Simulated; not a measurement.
# Ga4CaBaO8In, r2SCAN: a self-consistent calculation at fixed positions

Program: an electronic-structure code (development build), plane waves with its own PAW datasets. The cell is a crystal's, with a point defect. It was generated, and needn't be a real material.

## Input

Lengths are in Å, energies in eV and positions fractional. Keys for the starting density, mixing and convergence are left out.

```yaml
crystal:
  lattice:
    - [0.018304, -0.062834, 5.491717]
    - [4.430731, -4.927033, 2.816549]
    - [4.405781, 4.921077, -2.787277]
  atoms:
    - { symbol: Ga, position: [0.632457, 0.126145, 0.455488] }
    - { symbol: Ga, position: [0.294929, 0.876483, 0.546459] }
    - { symbol: Ga, position: [0.632943, 0.536888, 0.873932] }
    - { symbol: Ga, position: [0.292046, 0.46513, 0.124327] }
    - { symbol: Ca, position: [0.933024, 0.500485, 0.498666] }
    - { symbol: Ba, position: [0.002251, 0.002955, 0.004724] }
    - { symbol: O, position: [0.272442, 0.131163, 0.457575] }
    - { symbol: O, position: [0.92875, 0.880281, 0.533674] }
    - { symbol: O, position: [0.285417, 0.532266, 0.876371] }
    - { symbol: O, position: [0.937472, 0.464669, 0.124589] }
    - { symbol: O, position: [0.404188, 0.665091, 0.332472] }
    - { symbol: O, position: [0.74231, 0.330477, 0.67066] }
    - { symbol: O, position: [0.591772, 0.183751, 0.189163] }
    - { symbol: O, position: [0.584909, 0.810057, 0.815506] }
    - { symbol: In, position: [0.330711, 0.246624, 0.825527] }
kpoints:
  mp_grid: { grid: [4, 3, 3], shift: [0.0, 0.0, 0.0] }
magnetization:
  spin_polarized: false
scf:
  occupations: { method: cold, width: 0.1912 }
  lower_state_search: "off"
hamiltonian:
  pseudopotentials: { kind: paw }
  xc: r2scan
basis:
  ecutwfc: 500
```

## Result

- Free energy: -33113.8814 eV per cell, -2207.5921 eV per atom (its zero depends on the PAW datasets)
- Energy extrapolated to zero smearing: -33113.8756 eV per cell
- Valence electrons: 133
- k-points at the start of the run: 19
- Spin: not polarised

Electrons near each atom are the smooth valence density's integral over a sphere (radii in Å: Ga 1.40, Ca 1.40, Ba 1.40, O 0.95, In 1.40). The spheres may overlap, only waves up to 11 Å⁻¹ are summed, and the values aren't ionic charges.

| Atom | Electrons |
|---|---|
| Ga 1 | 12.66 |
| Ga 2 | 12.43 |
| Ga 3 | 12.72 |
| Ga 4 | 12.81 |
| Ca 5 | 8.31 |
| Ba 6 | 7.31 |
| O 7 | 5.66 |
| O 8 | 5.67 |
| O 9 | 5.82 |
| O 10 | 5.66 |
| O 11 | 5.68 |
| O 12 | 5.69 |
| O 13 | 5.65 |
| O 14 | 5.62 |
| In 15 | 11.90 |

Long-wave Fourier components of the smooth valence density, as its integral over the cell times exp(-iG·r), in electrons:

| h k l | d, Å | Re | Im |
|---|---|---|---|
| 0 1 0 | 6.562 | -11.1 | -11.8 |
| 0 0 1 | 6.553 | -5.72 | 9.57 |
| 0 1 -1 | 4.892 | -23.6 | -4.46 |
| 1 1 -1 | 4.835 | -14.6 | 8.97 |
| 1 0 0 | 4.742 | -18.4 | -8.71 |
| 1 1 0 | 4.678 | 3.30 | 5.08 |
| 1 0 -1 | 4.650 | 1.18 | 1.23 |
| 0 1 1 | 4.418 | -29.7 | -4.14 |
| 1 2 -1 | 3.415 | -4.25 | -2.11 |
| 1 1 -2 | 3.402 | -3.99 | 3.42 |
| 1 0 1 | 3.347 | -7.08 | -9.08 |
| 1 -1 0 | 3.339 | -4.49 | -4.71 |
| 0 2 0 | 3.281 | 15.7 | -1.05 |
| 0 0 2 | 3.277 | 17.6 | 7.07 |

This state isn't known to be the ground state.
